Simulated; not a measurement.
# F6CoSn, r2SCAN: a self-consistent calculation at fixed positions

Program: an electronic-structure code (development build), plane waves with its own PAW datasets. The cell is a slab in vacuum. It was generated, and needn't be a real material.

## Input

Lengths are in Å, energies in eV and positions fractional. Keys for the starting density, mixing and convergence are left out.

```yaml
crystal:
  lattice:
    - [5.521481, 0.0, 0.0]
    - [2.510074, 4.5976, 0.0]
    - [0.0, 0.0, 20.79245881]
  atoms:
    - { symbol: F, position: [0.793633, 0.840567, 0.40880206] }
    - { symbol: F, position: [0.959019, 0.710067, 0.53527547] }
    - { symbol: F, position: [0.898104, 0.204576, 0.49559112] }
    - { symbol: F, position: [0.338205, 0.325973, 0.43668088] }
    - { symbol: F, position: [0.472109, 0.795814, 0.52487377] }
    - { symbol: F, position: [0.499974, 0.287522, 0.59119794] }
    - { symbol: Co, position: [0.571478, 0.593577, 0.41774123] }
    - { symbol: Sn, position: [0.132153, 0.257314, 0.52049665] }
kpoints:
  mp_grid: { grid: [4, 4, 1], shift: [0.5, 0.5, 0.0] }
magnetization:
  spin_polarized: true
scf:
  occupations: { method: fermi_dirac }
hamiltonian:
  pseudopotentials: { kind: paw }
  xc: r2scan
efield:
  axis: 3
  dipole_correction: true
basis:
  ecutwfc: 500
```

## Result

- Free energy: -16018.9959 eV per cell, -2002.3745 eV per atom (its zero depends on the PAW datasets)
- Energy extrapolated to zero smearing: -16018.9567 eV per cell
- Valence electrons: 73
- k-points at the start of the run: 8
- Spin: collinear
- Total spin moment of the cell: about 3.0 μB

Electrons near each atom are the smooth valence density's integral over a sphere (radii in Å: F 0.96, Co 1.39, Sn 1.40). The spheres may overlap, only waves up to 11 Å⁻¹ are summed, and the values aren't ionic charges. The spin moments are the program's own, from other spheres that don't overlap.

| Atom | Electrons | Spin moment, μB |
|---|---|---|
| F 1 | 6.60 | 0.07 |
| F 2 | 6.63 | 0.00 |
| F 3 | 7.09 | 0.01 |
| F 4 | 6.66 | 0.01 |
| F 5 | 6.61 | 0.04 |
| F 6 | 6.51 | 0.14 |
| Co 7 | 15.42 | 2.53 |
| Sn 8 | 13.48 | 0.00 |

Long-wave Fourier components of the smooth valence density, as the integral over the cell of the density times exp(-iG·r), in electrons:

| h k l | d, Å | Re | Im |
|---|---|---|---|
| 0 0 1 | 20.793 | -67.1 | -6.70 |
| 0 0 2 | 10.396 | 51.1 | 10.8 |
| 0 0 3 | 6.931 | -30.0 | -10.7 |
| 0 0 4 | 5.198 | 9.55 | 6.11 |
| 1 0 0 | 4.846 | -9.16 | 3.69 |
| 1 0 1 | 4.720 | 11.8 | 1.93 |
| 1 0 -1 | 4.720 | 1.28 | -6.62 |
| 1 1 0 | 4.619 | -5.75 | -6.49 |
| 0 1 0 | 4.598 | -11.3 | -2.35 |
| 1 1 1 | 4.509 | 1.53 | 6.11 |
| 1 1 -1 | 4.509 | 9.89 | 8.08 |
| 0 1 1 | 4.489 | 16.6 | 6.96 |
| 0 1 -1 | 4.489 | 3.00 | -1.14 |
| 1 0 2 | 4.393 | -8.46 | -9.10 |

This state isn't known to be the ground state.
